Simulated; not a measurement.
# Yb6, r2SCAN +U: a self-consistent calculation at fixed positions

Program: an electronic-structure code (development build), plane waves with its own PAW datasets. The cell is a slab in vacuum. It was generated, and needn't be a real material.

## Input

Lengths are in Å, energies in eV and positions fractional. Keys for the starting density, mixing and convergence are left out.

```yaml
crystal:
  lattice:
    - [3.45832, 0.0, 0.0]
    - [0.000418, 5.428479, 0.0]
    - [0.0, 0.0, 24.174714]
  atoms:
    - { symbol: Yb, position: [0.018721, 0.30284, 0.084042] }
    - { symbol: Yb, position: [0.523517, 0.198055, 0.211796] }
    - { symbol: Yb, position: [0.985161, 0.280265, 0.332525] }
    - { symbol: Yb, position: [0.452722, 0.740862, 0.040967] }
    - { symbol: Yb, position: [0.037231, 0.768223, 0.172273] }
    - { symbol: Yb, position: [0.463451, 0.716872, 0.28906] }
kpoints:
  mp_grid: { grid: [5, 4, 1], shift: [0.5, 0.0, 0.0] }
magnetization:
  spin_polarized: false
scf:
  occupations: { method: fermi_dirac }
hamiltonian:
  pseudopotentials: { kind: paw }
  xc: r2scan
  hubbard:
    projectors: all-electron-ortho-atomic
    sites: [{ species: Yb, l: f, u_eff: 5.94 }]
basis:
  ecutwfc: 500
```

## Result

- Free energy: -82829.2713 eV per cell, -13804.8785 eV per atom (its zero depends on the PAW datasets)
- Energy extrapolated to zero smearing: -82829.1572 eV per cell
- Valence electrons: 144
- k-points at the start of the run: 11
- Spin: not polarised

Electrons near each atom are the smooth valence density's integral over a sphere (radii in Å: Yb 1.40). The spheres may overlap, only waves up to 11 Å⁻¹ are summed, and the values aren't ionic charges.

| Atom | Electrons |
|---|---|
| Yb 1 | 22.19 |
| Yb 2 | 22.25 |
| Yb 3 | 22.16 |
| Yb 4 | 22.15 |
| Yb 5 | 22.24 |
| Yb 6 | 22.23 |

Eigenvalues of the Hubbard occupation matrices (for one spin):

- Yb 1 4f: 0.99 0.99 0.99 1.00 1.00 1.00 1.00
- Yb 2 4f: 0.99 0.99 0.99 0.99 1.00 1.00 1.00
- Yb 3 4f: 0.99 0.99 1.00 1.00 1.00 1.00 1.00
- Yb 4 4f: 0.99 1.00 1.00 1.00 1.00 1.00 1.00
- Yb 5 4f: 0.99 0.99 0.99 0.99 1.00 1.00 1.00
- Yb 6 4f: 0.99 0.99 0.99 0.99 1.00 1.00 1.00

Long-wave Fourier components of the smooth valence density, as its integral over the cell times exp(-iG·r), in electrons:

| h k l | d, Å | Re | Im |
|---|---|---|---|
| 0 0 1 | 24.175 | 42.9 | -106 |
| 0 0 2 | 12.087 | -34.4 | -30.8 |
| 0 0 3 | 8.058 | 16.1 | -1.81 |
| 0 0 4 | 6.044 | 5.89 | -36.0 |
| 0 1 0 | 5.428 | -7.22 | 2.00 |
| 0 1 1 | 5.297 | -4.77 | 15.8 |
| 0 1 -1 | 5.297 | 2.09 | 10.4 |
| 0 1 2 | 4.952 | 3.22 | 2.70 |
| 0 1 -2 | 4.952 | -14.7 | 10.5 |
| 0 0 5 | 4.835 | -10.1 | -10.7 |
| 0 1 3 | 4.502 | -20.5 | 9.87 |
| 0 1 -3 | 4.502 | -6.90 | -8.49 |
| 0 1 4 | 4.039 | 2.08 | 40.6 |
| 0 1 -4 | 4.039 | 7.67 | 1.19 |

This state isn't known to be the ground state.
